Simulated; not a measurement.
# IrO6Ba2Sr, r2SCAN: a self-consistent calculation at fixed positions

Program: an electronic-structure code (development build), plane waves with its own PAW datasets. The cell matches entry 4030607 of the Crystallography Open Database, at 1.035 times its volume per atom.

## Input

Lengths are in Å, energies in eV and positions fractional. Keys for the starting density, mixing and convergence are left out.

```yaml
crystal:
  lattice:
    - [6.093843, 0.0, 0.0]
    - [3.002601, 5.302766, 0.0]
    - [3.002601, 1.750364, 5.005549]
  atoms:
    - { symbol: Ir, position: [0.5, 0.5, 0.5] }
    - { symbol: O, position: [0.7222, 0.7222, 0.2747] }
    - { symbol: O, position: [0.2747, 0.7222, 0.7222] }
    - { symbol: O, position: [0.7222, 0.2747, 0.7222] }
    - { symbol: O, position: [0.2778, 0.2778, 0.7253] }
    - { symbol: O, position: [0.2778, 0.7253, 0.2778] }
    - { symbol: O, position: [0.7253, 0.2778, 0.2778] }
    - { symbol: Ba, position: [0.2505, 0.2505, 0.2505] }
    - { symbol: Ba, position: [0.7495, 0.7495, 0.7495] }
    - { symbol: Sr, position: [0.0, 0.0, 0.0] }
kpoints:
  mp_grid: { grid: [4, 4, 4], shift: [0.5, 0.5, 0.5] }
magnetization:
  spin_polarized: false
scf:
  occupations: { method: fermi_dirac }
  lower_state_search: "off"
hamiltonian:
  pseudopotentials: { kind: paw }
  xc: r2scan
basis:
  ecutwfc: 500
```

## Result

- Free energy: -30851.1238 eV per cell, -3085.1124 eV per atom (its zero depends on the PAW datasets)
- Energy extrapolated to zero smearing: -30850.9871 eV per cell
- Valence electrons: 83
- k-points at the start of the run: 10
- Spin: not polarised

Electrons near each atom are the smooth valence density's integral over a sphere (radii in Å: Ir 1.40, O 0.95, Ba 1.40, Sr 1.40). The spheres may overlap, only waves up to 11 Å⁻¹ are summed, and the values aren't ionic charges.

| Atom | Electrons |
|---|---|
| Ir 1 | 16.92 |
| O 2 | 5.70 |
| O 3 | 5.70 |
| O 4 | 5.70 |
| O 5 | 5.70 |
| O 6 | 5.70 |
| O 7 | 5.70 |
| Ba 8 | 7.30 |
| Ba 9 | 7.30 |
| Sr 10 | 8.25 |

Long-wave Fourier components of the smooth valence density, as its integral over the cell times exp(-iG·r), in electrons:

| h k l | d, Å | Re | Im |
|---|---|---|---|
| 0 0 1 | 5.006 | -11.8 | 0.00 |
| 0 1 0 | 5.006 | -11.8 | 0.00 |
| 1 0 0 | 5.006 | -11.8 | 0.00 |
| 1 1 1 | 4.957 | -12.5 | 0.00 |
| 0 1 1 | 4.324 | 19.2 | 0.00 |
| 1 1 0 | 4.324 | 19.2 | 0.00 |
| 1 0 1 | 4.324 | 19.2 | 0.00 |
| 0 1 -1 | 3.069 | 13.5 | 0.00 |
| 1 0 -1 | 3.069 | 13.5 | 0.00 |
| 1 -1 0 | 3.069 | 13.5 | 0.00 |
| 1 1 2 | 3.047 | 13.5 | 0.00 |
| 1 2 1 | 3.047 | 13.5 | 0.00 |
| 2 1 1 | 3.047 | 13.5 | 0.00 |
| 1 1 -1 | 2.616 | -3.03 | 0.00 |

This state isn't known to be the ground state.
